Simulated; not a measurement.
# As8K2Cl2O12, a composed functional: a self-consistent calculation at fixed positions

Program: an electronic-structure code (development build), plane waves with its own PAW datasets. The cell is strained, with displaced atoms. It was generated, and needn't be a real material.

## Input

Lengths are in Å, energies in eV and positions fractional. Keys for the starting density, mixing and convergence are left out.

```yaml
crystal:
  lattice:
    - [7.597415, 4.391568, -0.027749]
    - [-2.556361, 4.432945, -7.0e-06]
    - [5.053402, -0.034262, 8.532834]
  atoms:
    - { symbol: As, position: [0.026676, 0.63551, 0.287104] }
    - { symbol: As, position: [0.511532, 0.143892, 0.291495] }
    - { symbol: As, position: [0.176334, 0.156025, 0.294305] }
    - { symbol: As, position: [0.678926, 0.637461, 0.291304] }
    - { symbol: As, position: [0.324502, 0.34589, 0.709659] }
    - { symbol: As, position: [0.825082, 0.843996, 0.702758] }
    - { symbol: As, position: [0.485875, 0.836547, 0.689781] }
    - { symbol: As, position: [0.968378, 0.354276, 0.709917] }
    - { symbol: K, position: [0.995363, 0.996549, 0.998731] }
    - { symbol: K, position: [0.492687, 0.508224, 0.002203] }
    - { symbol: Cl, position: [0.252033, 0.743546, 0.495674] }
    - { symbol: Cl, position: [0.744352, 0.255766, 0.492158] }
    - { symbol: O, position: [0.155924, 0.340727, 0.181878] }
    - { symbol: O, position: [0.663406, 0.833451, 0.184997] }
    - { symbol: O, position: [0.399384, 0.085837, 0.184703] }
    - { symbol: O, position: [0.904902, 0.582516, 0.197013] }
    - { symbol: O, position: [0.152793, 0.872404, 0.195098] }
    - { symbol: O, position: [0.65589, 0.356321, 0.191719] }
    - { symbol: O, position: [0.344715, 0.164959, 0.818367] }
    - { symbol: O, position: [0.838139, 0.650532, 0.822649] }
    - { symbol: O, position: [0.34371, 0.663622, 0.823368] }
    - { symbol: O, position: [0.826215, 0.163953, 0.807071] }
    - { symbol: O, position: [0.115032, 0.41339, 0.807949] }
    - { symbol: O, position: [0.592398, 0.926165, 0.817658] }
kpoints:
  mp_grid: { grid: [3, 4, 2], shift: [0.0, 0.0, 0.0] }
magnetization:
  spin_polarized: false
scf:
  occupations: { method: fermi_dirac }
  lower_state_search: "off"
hamiltonian:
  pseudopotentials: { kind: paw }
  xc: { exchange: { b88: 0.31, rpbe: 0.69 }, correlation: pbe }
basis:
  ecutwfc: 420
```

## Result

- Free energy: -50982.7129 eV per cell, -2124.2797 eV per atom (its zero depends on the PAW datasets)
- Energy extrapolated to zero smearing: -50982.7129 eV per cell
- Valence electrons: 224
- k-points at the start of the run: 14
- Spin: not polarised

Electrons near each atom are the smooth valence density's integral over a sphere (radii in Å: As 1.40, K 1.40, Cl 1.28, O 0.95). The spheres may overlap, only waves up to 11 Å⁻¹ are summed, and the values aren't ionic charges.

| Atom | Electrons |
|---|---|
| As 1 | 16.04 |
| As 2 | 15.31 |
| As 3 | 16.28 |
| As 4 | 16.37 |
| As 5 | 16.23 |
| As 6 | 15.43 |
| As 7 | 14.82 |
| As 8 | 15.55 |
| K 9 | 7.81 |
| K 10 | 7.83 |
| Cl 11 | 6.18 |
| Cl 12 | 6.18 |
| O 13 | 6.00 |
| O 14 | 5.91 |
| O 15 | 5.92 |
| O 16 | 5.98 |
| O 17 | 6.02 |
| O 18 | 6.03 |
| O 19 | 5.90 |
| O 20 | 5.92 |
| O 21 | 5.83 |
| O 22 | 5.97 |
| O 23 | 5.90 |
| O 24 | 5.76 |

Long-wave Fourier components of the smooth valence density, as its integral over the cell times exp(-iG·r), in electrons:

| h k l | d, Å | Re | Im |
|---|---|---|---|
| 0 0 1 | 8.547 | -0.41 | -1.61 |
| 1 0 0 | 7.827 | -1.30 | -0.10 |
| 1 0 1 | 7.787 | -1.16 | -2.01 |
| 0 1 0 | 4.902 | -3.48 | -0.91 |
| 0 1 -1 | 4.902 | 0.65 | -0.69 |
| 1 0 -1 | 4.793 | 2.32 | 0.40 |
| 1 0 2 | 4.765 | -0.71 | 0.14 |
| 1 1 0 | 4.423 | -43.6 | -2.09 |
| 1 -1 1 | 4.418 | -41.0 | -0.52 |
| 2 0 1 | 4.388 | -51.4 | -0.88 |
| 0 0 2 | 4.273 | -99.6 | -0.50 |
| 1 1 -1 | 3.933 | 10.9 | -0.02 |
| 1 -1 0 | 3.930 | 9.09 | -1.02 |
| 1 1 1 | 3.923 | 2.02 | 2.90 |

This state isn't known to be the ground state.
